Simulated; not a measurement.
# Sb6Lu2, a composed functional: a self-consistent calculation at fixed positions

Program: an electronic-structure code (development build), plane waves with its own PAW datasets. The cell is a known structure type with other elements put in, at an estimated volume. It was generated, and needn't be a real material.

## Input

Lengths are in Å, energies in eV and positions fractional. Keys for the starting density, mixing and convergence are left out.

```yaml
crystal:
  lattice:
    - [6.81635, 0.0, 0.0]
    - [-3.408175, 5.903135, 0.0]
    - [0.0, 0.0, 4.975245]
  atoms:
    - { symbol: Sb, position: [0.833, 0.666, 0.25] }
    - { symbol: Sb, position: [0.167, 0.833, 0.75] }
    - { symbol: Sb, position: [0.334, 0.167, 0.25] }
    - { symbol: Sb, position: [0.167, 0.334, 0.75] }
    - { symbol: Sb, position: [0.833, 0.167, 0.25] }
    - { symbol: Sb, position: [0.666, 0.833, 0.75] }
    - { symbol: Lu, position: [0.3333, 0.6667, 0.25] }
    - { symbol: Lu, position: [0.6666, 0.3333, 0.75] }
kpoints:
  mp_grid: { grid: [3, 3, 4], shift: [0.0, 0.0, 0.5] }
magnetization:
  spin_polarized: false
scf:
  occupations: { method: fermi_dirac }
  lower_state_search: "off"
hamiltonian:
  pseudopotentials: { kind: paw }
  xc: { exchange: pbe, correlation: lda }
basis:
  ecutwfc: 420
```

## Result

- Free energy: -68884.8873 eV per cell, -8610.6109 eV per atom (its zero depends on the PAW datasets)
- Energy extrapolated to zero smearing: -68884.7789 eV per cell
- Valence electrons: 140
- k-points at the start of the run: 8
- Spin: not polarised

Electrons near each atom are the smooth valence density's integral over a sphere (radii in Å: Sb 1.40, Lu 1.40). The spheres may overlap, only waves up to 11 Å⁻¹ are summed, and the values aren't ionic charges.

| Atom | Electrons |
|---|---|
| Sb 1 | 13.17 |
| Sb 2 | 13.17 |
| Sb 3 | 13.17 |
| Sb 4 | 13.17 |
| Sb 5 | 13.17 |
| Sb 6 | 13.17 |
| Lu 7 | 22.86 |
| Lu 8 | 22.86 |

Long-wave Fourier components of the smooth valence density, as its integral over the cell times exp(-iG·r), in electrons:

| h k l | d, Å | Re | Im |
|---|---|---|---|
| 0 1 0 | 5.903 | -9.56 | 0.00 |
| 1 0 0 | 5.903 | -9.58 | -0.01 |
| 1 -1 0 | 5.903 | -9.58 | -0.01 |
| 0 1 1 | 3.804 | 15.0 | 0.00 |
| 0 1 -1 | 3.804 | -15.0 | 0.00 |
| 1 0 1 | 3.804 | -15.0 | -0.01 |
| 1 0 -1 | 3.804 | 15.0 | 0.01 |
| 1 -1 1 | 3.804 | 15.0 | 0.01 |
| 1 -1 -1 | 3.804 | -15.0 | -0.01 |
| 1 1 0 | 3.408 | 17.1 | 0.01 |
| 1 -2 0 | 3.408 | 17.1 | 0.01 |
| 2 -1 0 | 3.408 | 17.1 | 0.02 |
| 0 2 0 | 2.952 | -43.4 | 0.00 |
| 2 0 0 | 2.952 | -43.4 | -0.01 |

This state isn't known to be the ground state.
